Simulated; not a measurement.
# Ce2C4B4, PBE: a self-consistent calculation at fixed positions

Program: an electronic-structure code (development build), plane waves with its own PAW datasets. The cell is strained, with displaced atoms. It was generated, and needn't be a real material.

## Input

Lengths are in Å, energies in eV and positions fractional. Keys for the starting density, mixing and convergence are left out.

```yaml
crystal:
  lattice:
    - [5.195829, -0.014524, 0.103099]
    - [-0.014524, 5.379709, -0.012103]
    - [0.073452, -0.008623, 3.717489]
  atoms:
    - { symbol: Ce, position: [0.015302, 0.005742, 0.005435] }
    - { symbol: Ce, position: [0.533146, 0.488082, 0.004569] }
    - { symbol: C, position: [0.152102, 0.669623, 0.520513] }
    - { symbol: C, position: [0.356321, 0.177723, 0.528606] }
    - { symbol: C, position: [0.803528, 0.299995, 0.437777] }
    - { symbol: C, position: [0.652497, 0.805716, 0.481718] }
    - { symbol: B, position: [0.327317, 0.863638, 0.502915] }
    - { symbol: B, position: [0.133336, 0.403847, 0.541423] }
    - { symbol: B, position: [0.622896, 0.143461, 0.475786] }
    - { symbol: B, position: [0.826271, 0.662263, 0.548053] }
kpoints:
  mp_grid: { grid: [4, 4, 5], shift: [0.5, 0.5, 0.0] }
magnetization:
  spin_polarized: false
scf:
  occupations: { method: fermi_dirac }
  lower_state_search: "off"
hamiltonian:
  pseudopotentials: { kind: paw }
  xc: pbe
basis:
  ecutwfc: 420
```

## Result

- Free energy: -14776.2854 eV per cell, -1477.6285 eV per atom (its zero depends on the PAW datasets)
- Energy extrapolated to zero smearing: -14776.1464 eV per cell
- Valence electrons: 52
- k-points at the start of the run: 40
- Spin: not polarised

Electrons near each atom are the smooth valence density's integral over a sphere (radii in Å: Ce 1.40, C 1.06, B 1.15). The spheres may overlap, only waves up to 11 Å⁻¹ are summed, and the values aren't ionic charges.

| Atom | Electrons |
|---|---|
| Ce 1 | 9.52 |
| Ce 2 | 9.60 |
| C 3 | 4.57 |
| C 4 | 4.34 |
| C 5 | 4.40 |
| C 6 | 4.51 |
| B 7 | 3.88 |
| B 8 | 3.56 |
| B 9 | 4.59 |
| B 10 | 4.18 |

Long-wave Fourier components of the smooth valence density, as its integral over the cell times exp(-iG·r), in electrons:

| h k l | d, Å | Re | Im |
|---|---|---|---|
| 0 1 0 | 5.380 | -0.20 | -0.49 |
| 1 0 0 | 5.193 | -0.99 | 1.44 |
| 1 -1 0 | 3.746 | 6.68 | -3.09 |
| 1 1 0 | 3.726 | 7.72 | -0.54 |
| 0 0 1 | 3.715 | -5.85 | -0.19 |
| 1 0 1 | 3.080 | 2.87 | 0.56 |
| 0 1 -1 | 3.063 | 0.92 | -0.59 |
| 0 1 1 | 3.051 | -0.96 | -1.45 |
| 1 0 -1 | 2.966 | -0.80 | -0.06 |
| 0 2 0 | 2.690 | 0.68 | -0.59 |
| 1 -1 1 | 2.681 | 11.6 | 0.08 |
| 1 1 1 | 2.665 | 9.55 | -3.44 |
| 1 1 -1 | 2.598 | 10.5 | -0.33 |
| 1 -1 -1 | 2.597 | 9.75 | -1.19 |

This state isn't known to be the ground state.
